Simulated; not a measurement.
# S2CuSc, r2SCAN with spin-orbit coupling: a self-consistent calculation at fixed positions

Program: an electronic-structure code (development build), plane waves with its own PAW datasets. The cell matches entry 1527295 of the Crystallography Open Database, at 1.000 times its volume per atom.

## Input

Lengths are in Å, energies in eV and positions fractional. Keys for the starting density, mixing and convergence are left out.

```yaml
crystal:
  lattice:
    - [1.866878, 3.233525, 0.0]
    - [-1.866878, 3.233525, 0.0]
    - [0.0, 0.0, 6.098745]
  atoms:
    - { symbol: S, position: [0.3333, 0.3334, 0.776] }
    - { symbol: S, position: [0.6667, 0.6666, 0.2542] }
    - { symbol: Cu, position: [0.3333, 0.3334, 0.4126], spin: 1, spin_axis: [0.0, 0.0, 1.0] }
    - { symbol: Sc, position: [0.0, 0.0, 0.0] }
kpoints:
  mp_grid: { grid: [6, 6, 3], shift: [0.0, 0.0, 0.5] }
magnetization:
  noncollinear: true
  spin_orbit: true
scf:
  occupations: { method: fermi_dirac }
hamiltonian:
  pseudopotentials: { kind: paw_fr }
  xc: r2scan
basis:
  ecutwfc: 500
```

## Result

- Free energy: -10586.4715 eV per cell, -2646.6179 eV per atom (its zero depends on the PAW datasets)
- Energy extrapolated to zero smearing: -10586.4713 eV per cell
- Valence electrons: 42
- k-points at the start of the run: 57
- Spin: spinor wavefunctions, with every site's spin moment under 0.01 μB

Electrons near each atom are the smooth valence density's integral over a sphere (radii in Å: S 1.32, Cu 1.40, Sc 1.40). The spheres may overlap, only waves up to 11 Å⁻¹ are summed, and the values aren't ionic charges.

| Atom | Electrons |
|---|---|
| S 1 | 5.53 |
| S 2 | 5.54 |
| Cu 3 | 18.72 |
| Sc 4 | 9.52 |

Long-wave Fourier components of the smooth valence density, as its integral over the cell times exp(-iG·r), in electrons:

| h k l | d, Å | Re | Im |
|---|---|---|---|
| 0 0 1 | 6.099 | -5.14 | -9.19 |
| 0 1 0 | 3.233 | -3.91 | -13.0 |
| 1 1 0 | 3.233 | -3.90 | 13.0 |
| 1 0 0 | 3.233 | -3.90 | -13.0 |
| 0 0 2 | 3.049 | 7.73 | 14.1 |
| 0 1 1 | 2.857 | 9.61 | 13.9 |
| 0 1 -1 | 2.857 | 14.1 | 6.38 |
| 1 0 1 | 2.857 | 9.61 | 13.9 |
| 1 0 -1 | 2.857 | 14.1 | 6.39 |
| 1 1 1 | 2.857 | 14.1 | -6.39 |
| 1 1 -1 | 2.857 | 9.61 | -13.9 |
| 0 1 2 | 2.219 | 13.0 | -10.7 |
| 0 1 -2 | 2.219 | -6.87 | 0.81 |
| 1 1 2 | 2.219 | -6.87 | -0.80 |

This state isn't known to be the ground state.
